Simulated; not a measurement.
# Li4Mn2Si2O8, r2SCAN: a self-consistent calculation at fixed positions

Program: an electronic-structure code (development build), plane waves with its own PAW datasets. The cell is strained, with displaced atoms. It was generated, and needn't be a real material.

## Input

Lengths are in Å, energies in eV and positions fractional. Keys for the starting density, mixing and convergence are left out.

```yaml
crystal:
  lattice:
    - [6.414411, -0.022003, -0.058215]
    - [-0.018708, 5.402115, -0.151635]
    - [-0.045815, -0.140357, 5.066168]
  atoms:
    - { symbol: Li, position: [0.740393, 0.835459, 0.012737] }
    - { symbol: Li, position: [0.715014, 0.166611, 0.503546] }
    - { symbol: Li, position: [0.230263, 0.813223, 0.004082] }
    - { symbol: Li, position: [0.245063, 0.131532, 0.491451] }
    - { symbol: Mn, position: [0.514166, 0.314285, 0.001639] }
    - { symbol: Mn, position: [0.011383, 0.665423, 0.499509] }
    - { symbol: Si, position: [0.00767, 0.328072, 0.977697] }
    - { symbol: Si, position: [0.475031, 0.665187, 0.465037] }
    - { symbol: O, position: [0.497667, 0.698019, 0.157832] }
    - { symbol: O, position: [0.003553, 0.329992, 0.661684] }
    - { symbol: O, position: [0.467419, 0.365588, 0.627336] }
    - { symbol: O, position: [0.966392, 0.61296, 0.105942] }
    - { symbol: O, position: [0.795321, 0.182305, 0.081089] }
    - { symbol: O, position: [0.687884, 0.804661, 0.564734] }
    - { symbol: O, position: [0.241753, 0.150039, 0.111063] }
    - { symbol: O, position: [0.294622, 0.801745, 0.61319] }
kpoints:
  mp_grid: { grid: [3, 4, 4], shift: [0.5, 0.5, 0.0] }
magnetization:
  spin_polarized: false
scf:
  occupations: { method: methfessel_paxton, width: 0.0168 }
  lower_state_search: "off"
hamiltonian:
  pseudopotentials: { kind: paw }
  xc: r2scan
basis:
  ecutwfc: 500
```

## Result

- Free energy: -14464.0383 eV per cell, -904.0024 eV per atom (its zero depends on the PAW datasets)
- Energy extrapolated to zero smearing: -14464.0381 eV per cell
- Valence electrons: 98
- k-points at the start of the run: 24
- Spin: not polarised

Electrons near each atom are the smooth valence density's integral over a sphere (radii in Å: Li 1.40, Mn 1.40, Si 1.40, O 0.95). The spheres may overlap, only waves up to 11 Å⁻¹ are summed, and the values aren't ionic charges.

| Atom | Electrons |
|---|---|
| Li 1 | 3.57 |
| Li 2 | 3.11 |
| Li 3 | 3.58 |
| Li 4 | 3.59 |
| Mn 5 | 14.53 |
| Mn 6 | 14.44 |
| Si 7 | 6.19 |
| Si 8 | 7.16 |
| O 9 | 5.87 |
| O 10 | 5.86 |
| O 11 | 5.74 |
| O 12 | 5.83 |
| O 13 | 5.84 |
| O 14 | 5.84 |
| O 15 | 5.70 |
| O 16 | 5.93 |

Long-wave Fourier components of the smooth valence density, as its integral over the cell times exp(-iG·r), in electrons:

| h k l | d, Å | Re | Im |
|---|---|---|---|
| 1 0 0 | 6.413 | -2.19 | -0.98 |
| 0 1 0 | 5.396 | -12.3 | 0.53 |
| 0 0 1 | 5.060 | 0.34 | -0.46 |
| 1 -1 0 | 4.144 | -4.38 | -12.4 |
| 1 1 0 | 4.113 | -2.02 | 10.4 |
| 1 0 -1 | 4.008 | -15.3 | 3.52 |
| 1 0 1 | 3.937 | -11.6 | 3.47 |
| 0 1 -1 | 3.798 | -1.44 | -19.3 |
| 0 1 1 | 3.592 | 4.95 | -22.5 |
| 1 1 -1 | 3.280 | 10.4 | -2.34 |
| 1 -1 1 | 3.256 | 4.82 | -4.85 |
| 2 0 0 | 3.207 | 17.6 | 0.20 |
| 1 -1 -1 | 3.159 | 7.63 | -1.98 |
| 1 1 1 | 3.110 | 7.24 | 0.91 |

This state isn't known to be the ground state.
